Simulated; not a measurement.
# Hg4As4Cl4Cu4, a composed functional: a self-consistent calculation at fixed positions

Program: an electronic-structure code (development build), plane waves with its own PAW datasets. The cell is a known structure type with other elements put in, at an estimated volume. It was generated, and needn't be a real material.

## Input

Lengths are in Å, energies in eV and positions fractional. Keys for the starting density, mixing and convergence are left out.

```yaml
crystal:
  lattice:
    - [9.95843898, 0.0, 0.0]
    - [0.0, 8.91938518, 0.0]
    - [0.0, 0.0, 4.13325108]
  atoms:
    - { symbol: Hg, position: [0.25, 0.7172, 0.5] }
    - { symbol: Hg, position: [0.75, 0.2828, 0.5] }
    - { symbol: As, position: [0.0072, 0.7238, 0.5] }
    - { symbol: As, position: [0.9928, 0.2762, 0.5] }
    - { symbol: As, position: [0.5072, 0.2762, 0.5] }
    - { symbol: As, position: [0.4928, 0.7238, 0.5] }
    - { symbol: Hg, position: [0.5, 0.5, 0.5] }
    - { symbol: Hg, position: [0.0, 0.5, 0.5] }
    - { symbol: Cl, position: [0.25, 0.0495, 0.0] }
    - { symbol: Cl, position: [0.75, 0.9505, 0.0] }
    - { symbol: Cl, position: [0.25, 0.4743, 0.0] }
    - { symbol: Cl, position: [0.75, 0.5257, 0.0] }
    - { symbol: Cu, position: [0.0825, 0.3032, 0.0] }
    - { symbol: Cu, position: [0.9175, 0.6968, 0.0] }
    - { symbol: Cu, position: [0.5825, 0.6968, 0.0] }
    - { symbol: Cu, position: [0.4175, 0.3032, 0.0] }
kpoints:
  mp_grid: { grid: [2, 2, 4], shift: [0.0, 0.5, 0.5] }
magnetization:
  spin_polarized: false
scf:
  occupations: { method: fermi_dirac }
  lower_state_search: "off"
hamiltonian:
  pseudopotentials: { kind: paw }
  xc: { exchange: { rpw86: 0.6, pbe: 0.4 }, correlation: pbe }
basis:
  ecutwfc: 420
```

## Result

- Free energy: -105861.1670 eV per cell, -6616.3229 eV per atom (its zero depends on the PAW datasets)
- Energy extrapolated to zero smearing: -105860.9929 eV per cell
- Valence electrons: 244
- k-points at the start of the run: 4
- Spin: not polarised

Electrons near each atom are the smooth valence density's integral over a sphere (radii in Å: Hg 1.40, As 1.40, Cl 1.28, Cu 1.40). The spheres may overlap, only waves up to 11 Å⁻¹ are summed, and the values aren't ionic charges.

| Atom | Electrons |
|---|---|
| Hg 1 | 18.70 |
| Hg 2 | 18.70 |
| As 3 | 15.22 |
| As 4 | 15.22 |
| As 5 | 15.22 |
| As 6 | 15.22 |
| Hg 7 | 19.70 |
| Hg 8 | 19.70 |
| Cl 9 | 6.07 |
| Cl 10 | 6.07 |
| Cl 11 | 6.34 |
| Cl 12 | 6.34 |
| Cu 13 | 18.74 |
| Cu 14 | 18.74 |
| Cu 15 | 18.74 |
| Cu 16 | 18.74 |

Long-wave Fourier components of the smooth valence density, as its integral over the cell times exp(-iG·r), in electrons:

| h k l | d, Å | Re | Im |
|---|---|---|---|
| 0 1 0 | 8.919 | -78.6 | 0.00 |
| 1 1 0 | 6.644 | -1.58 | 0.00 |
| 1 -1 0 | 6.644 | 1.58 | 0.00 |
| 2 0 0 | 4.979 | 63.4 | 0.00 |
| 0 2 0 | 4.460 | -77.4 | 0.00 |
| 2 1 0 | 4.348 | -43.7 | 0.00 |
| 2 -1 0 | 4.348 | -43.7 | 0.00 |
| 0 0 1 | 4.133 | -24.2 | 0.00 |
| 1 2 0 | 4.070 | 4.25 | 0.00 |
| 1 -2 0 | 4.070 | -4.25 | 0.00 |
| 0 1 1 | 3.750 | 21.5 | 0.00 |
| 0 1 -1 | 3.750 | 21.5 | 0.00 |
| 1 1 1 | 3.510 | -62.2 | 0.00 |
| 1 1 -1 | 3.510 | -62.2 | 0.00 |

This state isn't known to be the ground state.
